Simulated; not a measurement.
# AuF6Mn, r2SCAN: a self-consistent calculation at fixed positions

Program: an electronic-structure code (development build), plane waves with its own PAW datasets. The cell is a known structure type with other elements put in, at an estimated volume. It was generated, and needn't be a real material.

## Input

Lengths are in Å, energies in eV and positions fractional. Keys for the starting density, mixing and convergence are left out.

```yaml
crystal:
  lattice:
    - [2.47386036, 4.28484906, 0.0]
    - [-2.47386036, 4.28484906, 0.0]
    - [0.0, -2.85656272, 4.47922536]
  atoms:
    - { symbol: Au, position: [0.5, 0.5, 0.5] }
    - { symbol: F, position: [0.239, 0.619, 0.76] }
    - { symbol: F, position: [0.902, 0.239, 0.76] }
    - { symbol: F, position: [0.619, 0.902, 0.76] }
    - { symbol: F, position: [0.761, 0.381, 0.24] }
    - { symbol: F, position: [0.098, 0.761, 0.24] }
    - { symbol: F, position: [0.381, 0.098, 0.24] }
    - { symbol: Mn, position: [0.0, 0.0, 0.0] }
kpoints:
  mp_grid: { grid: [5, 5, 4], shift: [0.0, 0.0, 0.0] }
magnetization:
  spin_polarized: true
scf:
  occupations: { method: fermi_dirac }
hamiltonian:
  pseudopotentials: { kind: paw }
  xc: r2scan
basis:
  ecutwfc: 500
```

## Result

- Free energy: -21923.3985 eV per cell, -2740.4248 eV per atom (its zero depends on the PAW datasets)
- Energy extrapolated to zero smearing: -21923.3619 eV per cell
- Valence electrons: 76
- k-points at the start of the run: 51
- Spin: collinear
- Total spin moment of the cell: about 2.0 μB

Electrons near each atom are the smooth valence density's integral over a sphere (radii in Å: Au 1.40, F 0.96, Mn 1.40). The spheres may overlap, only waves up to 11 Å⁻¹ are summed, and the values aren't ionic charges. The spin moments are the program's own, from other spheres that don't overlap.

| Atom | Electrons | Spin moment, μB |
|---|---|---|
| Au 1 | 18.15 | -0.84 |
| F 2 | 6.78 | -0.07 |
| F 3 | 6.78 | -0.07 |
| F 4 | 6.78 | -0.07 |
| F 5 | 6.78 | -0.07 |
| F 6 | 6.78 | -0.07 |
| F 7 | 6.78 | -0.07 |
| Mn 8 | 15.61 | 2.96 |

Long-wave Fourier components of the smooth valence density, as its integral over the cell times exp(-iG·r), in electrons:

| h k l | d, Å | Re | Im |
|---|---|---|---|
| 0 0 1 | 4.479 | -0.28 | 0.00 |
| 1 0 0 | 4.082 | -0.56 | 0.00 |
| 1 1 -1 | 4.082 | -0.56 | 0.00 |
| 0 1 0 | 4.082 | -0.56 | 0.00 |
| 1 0 -1 | 3.613 | 27.4 | 0.00 |
| 1 1 0 | 3.613 | 27.4 | 0.00 |
| 0 1 -1 | 3.613 | 27.4 | 0.00 |
| 1 0 1 | 2.644 | 17.1 | 0.00 |
| 0 1 1 | 2.644 | 17.1 | 0.00 |
| 1 1 -2 | 2.644 | 17.1 | 0.00 |
| 2 1 -1 | 2.474 | 4.52 | 0.00 |
| 1 -1 0 | 2.474 | 4.51 | 0.00 |
| 1 2 -1 | 2.474 | 4.52 | 0.00 |
| 1 1 1 | 2.277 | -1.37 | 0.00 |

This state isn't known to be the ground state.
